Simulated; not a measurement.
# ISr2O, PBE: a self-consistent calculation at fixed positions

Program: an electronic-structure code (development build), plane waves with its own PAW datasets. The cell is a known structure type with other elements put in, at an estimated volume. It was generated, and needn't be a real material.

## Input

Lengths are in Å, energies in eV and positions fractional. Keys for the starting density, mixing and convergence are left out.

```yaml
crystal:
  lattice:
    - [3.962684, 0.0, 0.0]
    - [-1.981342, 3.431789, 0.0]
    - [0.0, -2.287856, 7.603991]
  atoms:
    - { symbol: I, position: [0.0, 0.0, 0.0] }
    - { symbol: Sr, position: [0.22397, 0.44794, 0.67191] }
    - { symbol: Sr, position: [0.77603, 0.55206, 0.32809] }
    - { symbol: O, position: [0.5, 0.0, 0.5] }
kpoints:
  mp_grid: { grid: [5, 6, 3], shift: [0.5, 0.0, 0.0] }
magnetization:
  spin_polarized: false
scf:
  occupations: { method: gaussian, width: 0.018 }
  lower_state_search: "off"
hamiltonian:
  pseudopotentials: { kind: paw }
  xc: pbe
basis:
  ecutwfc: 420
```

## Result

- Free energy: -15173.2839 eV per cell, -3793.3210 eV per atom (its zero depends on the PAW datasets)
- Energy extrapolated to zero smearing: -15173.2835 eV per cell
- Valence electrons: 43
- k-points at the start of the run: 46
- Spin: not polarised

Electrons near each atom are the smooth valence density's integral over a sphere (radii in Å: I 1.40, Sr 1.40, O 0.95). The spheres may overlap, only waves up to 11 Å⁻¹ are summed, and the values aren't ionic charges.

| Atom | Electrons |
|---|---|
| I 1 | 15.19 |
| Sr 2 | 8.11 |
| Sr 3 | 8.11 |
| O 4 | 5.56 |

Long-wave Fourier components of the smooth valence density, as its integral over the cell times exp(-iG·r), in electrons:

| h k l | d, Å | Re | Im |
|---|---|---|---|
| 0 0 1 | 7.604 | 1.56 | 0.00 |
| 0 0 2 | 3.802 | 10.7 | 0.00 |
| 0 1 -1 | 3.394 | 8.02 | 0.00 |
| 1 0 0 | 3.394 | 8.01 | 0.00 |
| 1 -1 0 | 3.394 | 8.01 | 0.00 |
| 0 1 0 | 3.286 | 6.01 | 0.00 |
| 1 0 -1 | 3.286 | 6.04 | 0.00 |
| 1 -1 1 | 3.286 | 6.02 | 0.00 |
| 0 1 -2 | 2.941 | 21.6 | 0.00 |
| 1 0 1 | 2.941 | 21.6 | 0.00 |
| 1 -1 -1 | 2.941 | 21.6 | 0.00 |
| 0 1 1 | 2.743 | 11.1 | 0.00 |
| 1 0 -2 | 2.743 | 11.1 | 0.00 |
| 1 -1 2 | 2.743 | 11.1 | 0.00 |

This state isn't known to be the ground state.
